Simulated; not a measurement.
# Si2, PBE: a self-consistent calculation at fixed positions

Program: an electronic-structure code (development build), plane waves with its own PAW datasets. The system is an isolated atom, molecule or cluster in a periodic box.

## Input

Lengths are in Å, energies in eV and positions fractional. Keys for the starting density, mixing and convergence are left out.

```yaml
crystal:
  lattice:
    - [12.329626, 0.0, 0.0]
    - [0.0, 11.42449, 0.0]
    - [0.0, 0.0, 9.985521]
  atoms:
    - { symbol: Si, position: [0.563737, 0.176267, 0.036237] }
    - { symbol: Si, position: [0.412409, 0.371308, 0.968732] }
kpoints:
  mp_grid: { grid: [1, 1, 1], shift: [0.0, 0.0, 0.0] }
magnetization:
  spin_polarized: false
scf:
  occupations: { method: fermi_dirac }
  lower_state_search: "off"
hamiltonian:
  pseudopotentials: { kind: paw }
  xc: pbe
basis:
  ecutwfc: 420
```

## Result

- Free energy: -1264.4232 eV per cell, -632.2116 eV per atom (its zero depends on the PAW datasets)
- Energy extrapolated to zero smearing: -1264.2763 eV per cell
- Valence electrons: 8
- k-points at the start of the run: 1
- Spin: not polarised

Electrons near each atom are the smooth valence density's integral over a sphere (radii in Å: Si 1.40). The spheres may overlap, only waves up to 11 Å⁻¹ are summed, and the values aren't ionic charges.

| Atom | Electrons |
|---|---|
| Si 1 | 2.57 |
| Si 2 | 2.57 |

Long-wave Fourier components of the smooth valence density, as its integral over the cell times exp(-iG·r), in electrons:

| h k l | d, Å | Re | Im |
|---|---|---|---|
| 1 0 0 | 12.330 | -6.51 | -0.49 |
| 0 1 0 | 11.425 | -0.88 | -5.85 |
| 0 0 1 | 9.986 | 6.89 | -0.11 |
| 1 1 0 | 8.380 | 0.49 | 6.61 |
| 1 -1 0 | 8.380 | 0.69 | -3.02 |
| 1 0 1 | 7.760 | -4.98 | -0.30 |
| 1 0 -1 | 7.760 | -6.24 | -0.57 |
| 0 1 1 | 7.518 | -0.97 | -5.81 |
| 0 1 -1 | 7.518 | -0.58 | -4.28 |
| 1 1 1 | 6.419 | 0.53 | 5.88 |
| 1 1 -1 | 6.419 | 0.33 | 5.54 |
| 1 -1 1 | 6.419 | 0.33 | -1.56 |
| 1 -1 -1 | 6.419 | 0.89 | -3.64 |
| 2 0 0 | 6.165 | 3.28 | 0.49 |

This state isn't known to be the ground state.
